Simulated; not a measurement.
# Ni3B6Pr2, r2SCAN: a self-consistent calculation at fixed positions

Program: an electronic-structure code (development build), plane waves with its own PAW datasets. The cell is a known structure type with other elements put in, at an estimated volume. It was generated, and needn't be a real material.

## Input

Lengths are in Å, energies in eV and positions fractional. Keys for the starting density, mixing and convergence are left out.

```yaml
crystal:
  lattice:
    - [4.023779, 4.539215, 0.0]
    - [4.023779, -4.539215, 0.0]
    - [0.0, 0.0, -3.632849]
  atoms:
    - { symbol: Ni, position: [0.236, 0.236, 0.0] }
    - { symbol: Ni, position: [0.764, 0.764, 0.0] }
    - { symbol: B, position: [0.391, 0.077, 0.5] }
    - { symbol: B, position: [0.609, 0.923, 0.5] }
    - { symbol: B, position: [0.077, 0.391, 0.5] }
    - { symbol: B, position: [0.923, 0.609, 0.5] }
    - { symbol: B, position: [0.376, 0.376, 0.5] }
    - { symbol: B, position: [0.624, 0.624, 0.5] }
    - { symbol: Pr, position: [0.274, 0.726, 0.0] }
    - { symbol: Pr, position: [0.726, 0.274, 0.0] }
    - { symbol: Ni, position: [0.0, 0.0, 0.5] }
kpoints:
  mp_grid: { grid: [3, 3, 5], shift: [0.0, 0.0, 0.0] }
magnetization:
  spin_polarized: false
scf:
  occupations: { method: fermi_dirac, width: 0.0206 }
  lower_state_search: standard
hamiltonian:
  pseudopotentials: { kind: paw }
  xc: r2scan
basis:
  ecutwfc: 500
```

## Result

- Free energy: -32374.7688 eV per cell, -2943.1608 eV per atom (its zero depends on the PAW datasets)
- Energy extrapolated to zero smearing: -32374.7546 eV per cell
- Valence electrons: 98
- k-points at the start of the run: 12
- Spin: not polarised

Electrons near each atom are the smooth valence density's integral over a sphere (radii in Å: Ni 1.38, B 1.15, Pr 1.40). The spheres may overlap, only waves up to 11 Å⁻¹ are summed, and the values aren't ionic charges.

| Atom | Electrons |
|---|---|
| Ni 1 | 18.01 |
| Ni 2 | 18.01 |
| B 3 | 3.00 |
| B 4 | 3.00 |
| B 5 | 3.00 |
| B 6 | 3.00 |
| B 7 | 3.02 |
| B 8 | 3.02 |
| Pr 9 | 10.45 |
| Pr 10 | 10.45 |
| Ni 11 | 17.71 |

Long-wave Fourier components of the smooth valence density, as its integral over the cell times exp(-iG·r), in electrons:

| h k l | d, Å | Re | Im |
|---|---|---|---|
| 0 1 0 | 6.022 | 13.6 | 0.00 |
| 1 0 0 | 6.022 | 13.6 | 0.00 |
| 1 -1 0 | 4.539 | 31.7 | 0.00 |
| 1 1 0 | 4.024 | -6.82 | 0.00 |
| 0 0 1 | 3.633 | 18.2 | 0.00 |
| 0 1 1 | 3.111 | -11.4 | 0.00 |
| 0 1 -1 | 3.111 | -11.4 | 0.00 |
| 1 0 1 | 3.111 | -11.4 | 0.00 |
| 1 0 -1 | 3.111 | -11.4 | 0.00 |
| 0 2 0 | 3.011 | -21.5 | 0.00 |
| 2 0 0 | 3.011 | -21.5 | 0.00 |
| 1 -1 1 | 2.836 | 3.12 | 0.00 |
| 1 -1 -1 | 2.836 | 3.12 | 0.00 |
| 2 -1 0 | 2.833 | 17.7 | 0.00 |

This state isn't known to be the ground state.
